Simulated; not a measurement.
# Pb2Ti2O6, r2SCAN +U: a self-consistent calculation at fixed positions

Program: an electronic-structure code (development build), plane waves with its own PAW datasets. The cell matches entry 2107522 of the Crystallography Open Database, at 1.050 times its volume per atom.

## Input

Lengths are in Å, energies in eV and positions fractional. Keys for the starting density, mixing and convergence are left out.

```yaml
crystal:
  lattice:
    - [3.96774106, 0.0, 4.20798233]
    - [0.0, 3.96774106, 0.0]
    - [3.96774106, 0.0, -4.20798233]
  atoms:
    - { symbol: Pb, position: [0.0, 0.0, 0.0] }
    - { symbol: Pb, position: [0.5, 0.0, 0.5] }
    - { symbol: Ti, position: [0.0184, 0.5, 0.4816] }
    - { symbol: Ti, position: [0.5184, 0.5, 0.9816] }
    - { symbol: O, position: [0.305, 0.5, 0.195] }
    - { symbol: O, position: [0.805, 0.5, 0.695] }
    - { symbol: O, position: [0.0545, 0.0, 0.4455] }
    - { symbol: O, position: [0.5545, 0.0, 0.9455] }
    - { symbol: O, position: [0.3045, 0.5, 0.6955] }
    - { symbol: O, position: [0.8045, 0.5, 0.1955] }
kpoints:
  mp_grid: { grid: [3, 5, 3], shift: [0.0, 0.5, 0.0] }
magnetization:
  spin_polarized: true
scf:
  occupations: { method: fermi_dirac, width: 0.0555 }
hamiltonian:
  pseudopotentials: { kind: paw }
  xc: r2scan
  hubbard:
    projectors: all-electron-ortho-atomic
    sites: [{ species: Ti, l: d, u_eff: 6.71 }]
basis:
  ecutwfc: 500
```

## Result

- Free energy: -32260.7972 eV per cell, -3226.0797 eV per atom (its zero depends on the PAW datasets)
- Energy extrapolated to zero smearing: -32260.7972 eV per cell
- Valence electrons: 88
- k-points at the start of the run: 12
- Spin: collinear, with every site's spin moment under 0.01 μB

Electrons near each atom are the smooth valence density's integral over a sphere (radii in Å: Pb 1.40, Ti 1.40, O 0.95). The spheres may overlap, only waves up to 11 Å⁻¹ are summed, and the values aren't ionic charges.

| Atom | Electrons |
|---|---|
| Pb 1 | 11.79 |
| Pb 2 | 11.79 |
| Ti 3 | 11.57 |
| Ti 4 | 11.57 |
| O 5 | 5.74 |
| O 6 | 5.74 |
| O 7 | 5.75 |
| O 8 | 5.75 |
| O 9 | 5.75 |
| O 10 | 5.75 |

Long-wave Fourier components of the smooth valence density, as its integral over the cell times exp(-iG·r), in electrons:

| h k l | d, Å | Re | Im |
|---|---|---|---|
| 1 0 -1 | 4.208 | -5.72 | 10.5 |
| 0 1 0 | 3.968 | -8.43 | 0.00 |
| 1 0 1 | 3.968 | -8.43 | 0.00 |
| 0 0 2 | 2.887 | 20.8 | -2.54 |
| 1 1 -1 | 2.887 | 20.8 | 2.54 |
| 1 -1 -1 | 2.887 | 20.8 | 2.54 |
| 2 0 0 | 2.887 | 20.8 | 2.54 |
| 1 1 1 | 2.806 | 18.4 | 0.00 |
| 1 -1 1 | 2.806 | 18.4 | 0.00 |
| 0 1 2 | 2.334 | 17.2 | 11.6 |
| 0 1 -2 | 2.334 | 17.2 | -11.6 |
| 2 1 0 | 2.334 | 17.2 | -11.6 |
| 2 -1 0 | 2.334 | 17.2 | -11.6 |
| 2 0 -2 | 2.104 | 22.2 | -23.9 |

This state isn't known to be the ground state.
